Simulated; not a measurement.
# BeTe5La4, revPBE: a self-consistent calculation at fixed positions

Program: an electronic-structure code (development build), plane waves with its own PAW datasets. The cell is a stack of two films. It was generated, and needn't be a real material.

## Input

Lengths are in Å, energies in eV and positions fractional. Keys for the starting density, mixing and convergence are left out.

```yaml
crystal:
  lattice:
    - [4.091452, 0.050729, 0.007979]
    - [2.001793, -3.644856, 0.045037]
    - [0.039377, -0.233923, 20.210396]
  atoms:
    - { symbol: Be, position: [0.497842, 0.075532, 0.050304] }
    - { symbol: Te, position: [0.834746, 0.420334, 0.082504] }
    - { symbol: Te, position: [0.206253, 0.004214, 0.311276] }
    - { symbol: Te, position: [0.535432, 0.341558, 0.5171] }
    - { symbol: Te, position: [0.852168, 0.668152, 0.723408] }
    - { symbol: Te, position: [0.201136, 0.012528, 0.930864] }
    - { symbol: La, position: [0.530965, 0.345768, 0.210664] }
    - { symbol: La, position: [0.894896, 0.664483, 0.415684] }
    - { symbol: La, position: [0.206915, 0.998671, 0.618216] }
    - { symbol: La, position: [0.542947, 0.317548, 0.824683] }
kpoints:
  mp_grid: { grid: [5, 5, 1], shift: [0.0, 0.5, 0.5] }
magnetization:
  spin_polarized: false
scf:
  occupations: { method: fermi_dirac, width: 0.0562 }
  lower_state_search: "off"
hamiltonian:
  pseudopotentials: { kind: paw }
  xc: revpbe
basis:
  ecutwfc: 420
```

## Result

- Free energy: -60063.1187 eV per cell, -6006.3119 eV per atom (its zero depends on the PAW datasets)
- Energy extrapolated to zero smearing: -60063.0880 eV per cell
- Valence electrons: 126
- k-points at the start of the run: 13
- Spin: not polarised

Electrons near each atom are the smooth valence density's integral over a sphere (radii in Å: Be 1.31, Te 1.40, La 1.40). The spheres may overlap, only waves up to 11 Å⁻¹ are summed, and the values aren't ionic charges.

| Atom | Electrons |
|---|---|
| Be 1 | 1.62 |
| Te 2 | 14.26 |
| Te 3 | 14.29 |
| Te 4 | 14.31 |
| Te 5 | 14.30 |
| Te 6 | 14.17 |
| La 7 | 8.29 |
| La 8 | 8.27 |
| La 9 | 8.27 |
| La 10 | 8.25 |

Long-wave Fourier components of the smooth valence density, as its integral over the cell times exp(-iG·r), in electrons:

| h k l | d, Å | Re | Im |
|---|---|---|---|
| 0 0 1 | 20.206 | -4.04 | 1.86 |
| 0 0 2 | 10.103 | -0.32 | 1.98 |
| 0 0 3 | 6.736 | 2.28 | -0.56 |
| 0 0 4 | 5.052 | 5.22 | -5.75 |
| 0 0 5 | 4.041 | -26.0 | 8.34 |
| 0 1 0 | 3.669 | -1.04 | -11.1 |
| 0 1 1 | 3.624 | -7.05 | -6.22 |
| 1 0 0 | 3.611 | 2.24 | 0.23 |
| 0 1 -1 | 3.595 | 10.3 | -4.08 |
| 1 0 -1 | 3.559 | 12.0 | -0.10 |
| 1 0 1 | 3.550 | 2.54 | 1.39 |
| 1 1 0 | 3.536 | 4.66 | -18.0 |
| 1 1 1 | 3.492 | -8.55 | -25.5 |
| 1 1 -1 | 3.475 | 8.13 | -9.55 |

This state isn't known to be the ground state.
